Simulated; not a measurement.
# S4Sb4Br4, r2SCAN: a self-consistent calculation at fixed positions

Program: an electronic-structure code (development build), plane waves with its own PAW datasets. The cell is a known structure type with other elements put in, at an estimated volume. It was generated, and needn't be a real material.

## Input

Lengths are in Å, energies in eV and positions fractional. Keys for the starting density, mixing and convergence are left out.

```yaml
crystal:
  lattice:
    - [8.101823, 0.0, 0.0]
    - [0.0, 9.632801, 0.0]
    - [0.0, 0.0, 3.898765]
  atoms:
    - { symbol: S, position: [0.8404, 0.0498, 0.25] }
    - { symbol: S, position: [0.1596, 0.9502, 0.75] }
    - { symbol: S, position: [0.3404, 0.4502, 0.25] }
    - { symbol: S, position: [0.6596, 0.5498, 0.75] }
    - { symbol: Sb, position: [0.1189, 0.1243, 0.25] }
    - { symbol: Sb, position: [0.8811, 0.8757, 0.75] }
    - { symbol: Sb, position: [0.6189, 0.3757, 0.25] }
    - { symbol: Sb, position: [0.3811, 0.6243, 0.75] }
    - { symbol: Br, position: [0.508, 0.8276, 0.25] }
    - { symbol: Br, position: [0.492, 0.1724, 0.75] }
    - { symbol: Br, position: [0.008, 0.6724, 0.25] }
    - { symbol: Br, position: [0.992, 0.3276, 0.75] }
kpoints:
  mp_grid: { grid: [3, 2, 5], shift: [0.5, 0.5, 0.0] }
magnetization:
  spin_polarized: false
scf:
  occupations: { method: fermi_dirac }
  lower_state_search: "off"
hamiltonian:
  pseudopotentials: { kind: paw }
  xc: r2scan
basis:
  ecutwfc: 500
```

## Result

- Free energy: -40796.6273 eV per cell, -3399.7189 eV per atom (its zero depends on the PAW datasets)
- Energy extrapolated to zero smearing: -40796.6273 eV per cell
- Valence electrons: 112
- k-points at the start of the run: 6
- Spin: not polarised

Electrons near each atom are the smooth valence density's integral over a sphere (radii in Å: S 1.32, Sb 1.40, Br 1.40). The spheres may overlap, only waves up to 11 Å⁻¹ are summed, and the values aren't ionic charges.

| Atom | Electrons |
|---|---|
| S 1 | 5.44 |
| S 2 | 5.44 |
| S 3 | 5.44 |
| S 4 | 5.44 |
| Sb 5 | 13.00 |
| Sb 6 | 13.00 |
| Sb 7 | 13.00 |
| Sb 8 | 13.00 |
| Br 9 | 6.07 |
| Br 10 | 6.07 |
| Br 11 | 6.07 |
| Br 12 | 6.07 |

Long-wave Fourier components of the smooth valence density, as its integral over the cell times exp(-iG·r), in electrons:

| h k l | d, Å | Re | Im |
|---|---|---|---|
| 1 1 0 | 6.200 | 25.9 | 0.00 |
| 1 -1 0 | 6.200 | 25.9 | 0.00 |
| 0 2 0 | 4.816 | 3.11 | 0.00 |
| 1 2 0 | 4.140 | -22.5 | 0.00 |
| 1 -2 0 | 4.140 | 22.5 | 0.00 |
| 2 0 0 | 4.051 | 14.0 | 0.00 |
| 2 1 0 | 3.734 | -23.4 | 0.00 |
| 2 -1 0 | 3.734 | 23.4 | 0.00 |
| 0 1 1 | 3.614 | -18.9 | 0.00 |
| 0 1 -1 | 3.614 | 18.9 | 0.00 |
| 1 1 1 | 3.300 | -8.22 | 0.00 |
| 1 1 -1 | 3.300 | 8.22 | 0.00 |
| 1 -1 1 | 3.300 | -8.22 | 0.00 |
| 1 -1 -1 | 3.300 | 8.22 | 0.00 |

This state isn't known to be the ground state.
